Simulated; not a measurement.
# STh, PBE: a self-consistent calculation at fixed positions

Program: an electronic-structure code (development build), plane waves with its own PAW datasets. The cell is a known structure type with other elements put in, then strained and with its atoms displaced. It was generated, and needn't be a real material.

## Input

Lengths are in Å, energies in eV and positions fractional. Keys for the starting density, mixing and convergence are left out.

```yaml
crystal:
  lattice:
    - [-7.8e-05, 2.837855, 2.862798]
    - [2.817464, 0.015221, 2.847499]
    - [2.884235, 2.889327, -0.051549]
  atoms:
    - { symbol: S, position: [0.515535, 0.441758, 0.515135] }
    - { symbol: Th, position: [0.000953, 0.962954, 0.996691] }
kpoints:
  mp_grid: { grid: [6, 6, 5], shift: [0.5, 0.0, 0.0] }
magnetization:
  spin_polarized: false
scf:
  occupations: { method: fermi_dirac }
  lower_state_search: "off"
hamiltonian:
  pseudopotentials: { kind: paw }
  xc: pbe
basis:
  ecutwfc: 420
```

## Result

- Free energy: -14139.4142 eV per cell, -7069.7071 eV per atom (its zero depends on the PAW datasets)
- Energy extrapolated to zero smearing: -14139.3911 eV per cell
- Valence electrons: 18
- k-points at the start of the run: 90
- Spin: not polarised

Electrons near each atom are the smooth valence density's integral over a sphere (radii in Å: S 1.32, Th 1.40). The spheres may overlap, only waves up to 11 Å⁻¹ are summed, and the values aren't ionic charges.

| Atom | Electrons |
|---|---|
| S 1 | 5.58 |
| Th 2 | 8.62 |

Long-wave Fourier components of the smooth valence density, as its integral over the cell times exp(-iG·r), in electrons:

| h k l | d, Å | Re | Im |
|---|---|---|---|
| 0 0 1 | 3.371 | 1.62 | 0.41 |
| 1 1 1 | 3.291 | 1.41 | 0.60 |
| 1 0 0 | 3.291 | 1.53 | 0.28 |
| 0 1 0 | 3.267 | 1.56 | -0.06 |
| 1 1 0 | 2.880 | 5.75 | 1.43 |
| 1 0 1 | 2.855 | 5.77 | -0.41 |
| 0 1 1 | 2.850 | 5.58 | 1.49 |
| 1 0 -1 | 2.050 | 2.12 | -0.03 |
| 1 1 2 | 2.041 | 2.02 | 0.37 |
| 0 1 -1 | 2.040 | 1.94 | 0.66 |
| 2 1 1 | 2.015 | 1.92 | 0.32 |
| 1 2 1 | 2.003 | 1.66 | 0.92 |
| 1 -1 0 | 1.994 | 1.72 | -0.61 |
| 1 1 -1 | 1.755 | 0.10 | -0.04 |

This state isn't known to be the ground state.
